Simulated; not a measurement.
# Pt3Zn, r2SCAN: a self-consistent calculation at fixed positions

Program: an electronic-structure code (development build), plane waves with its own PAW datasets. The cell is strained, with displaced atoms. It was generated, and needn't be a real material.

## Input

Lengths are in Å, energies in eV and positions fractional. Keys for the starting density, mixing and convergence are left out.

```yaml
crystal:
  lattice:
    - [4.044495, -0.006587, 0.002927]
    - [-0.006587, 4.029888, -0.002818]
    - [0.002927, -0.002818, 3.993504]
  atoms:
    - { symbol: Pt, position: [0.013721, 0.533356, 0.409995] }
    - { symbol: Pt, position: [0.481909, 0.040097, 0.515195] }
    - { symbol: Pt, position: [0.495142, 0.527446, 0.043985] }
    - { symbol: Zn, position: [0.957935, 0.083073, 0.986388] }
kpoints:
  mp_grid: { grid: [5, 5, 5], shift: [0.5, 0.0, 0.0] }
magnetization:
  spin_polarized: false
scf:
  occupations: { method: fermi_dirac, width: 0.0656 }
  lower_state_search: "off"
hamiltonian:
  pseudopotentials: { kind: paw }
  xc: r2scan
basis:
  ecutwfc: 500
```

## Result

- Free energy: -40936.2312 eV per cell, -10234.0578 eV per atom (its zero depends on the PAW datasets)
- Energy extrapolated to zero smearing: -40936.1987 eV per cell
- Valence electrons: 66
- k-points at the start of the run: 63
- Spin: not polarised

Electrons near each atom are the smooth valence density's integral over a sphere (radii in Å: Pt 1.40, Zn 1.40). The spheres may overlap, only waves up to 11 Å⁻¹ are summed, and the values aren't ionic charges.

| Atom | Electrons |
|---|---|
| Pt 1 | 17.12 |
| Pt 2 | 16.92 |
| Pt 3 | 17.11 |
| Zn 4 | 11.30 |

Long-wave Fourier components of the smooth valence density, as its integral over the cell times exp(-iG·r), in electrons:

| h k l | d, Å | Re | Im |
|---|---|---|---|
| 1 0 0 | 4.045 | -4.13 | -0.57 |
| 0 1 0 | 4.030 | -4.99 | -3.08 |
| 0 0 1 | 3.994 | -2.18 | -8.73 |
| 1 -1 0 | 2.859 | -4.06 | 2.93 |
| 1 1 0 | 2.850 | -1.99 | 0.89 |
| 1 0 1 | 2.844 | -1.16 | 0.73 |
| 1 0 -1 | 2.840 | 0.11 | 6.77 |
| 0 1 -1 | 2.839 | -6.37 | -11.4 |
| 0 1 1 | 2.835 | -1.93 | 8.11 |
| 1 -1 1 | 2.327 | 26.7 | 12.2 |
| 1 -1 -1 | 2.323 | 27.1 | 8.47 |
| 1 1 1 | 2.320 | 30.0 | -4.20 |
| 1 1 -1 | 2.320 | 28.0 | -7.79 |
| 2 0 0 | 2.022 | 24.9 | 3.99 |

This state isn't known to be the ground state.
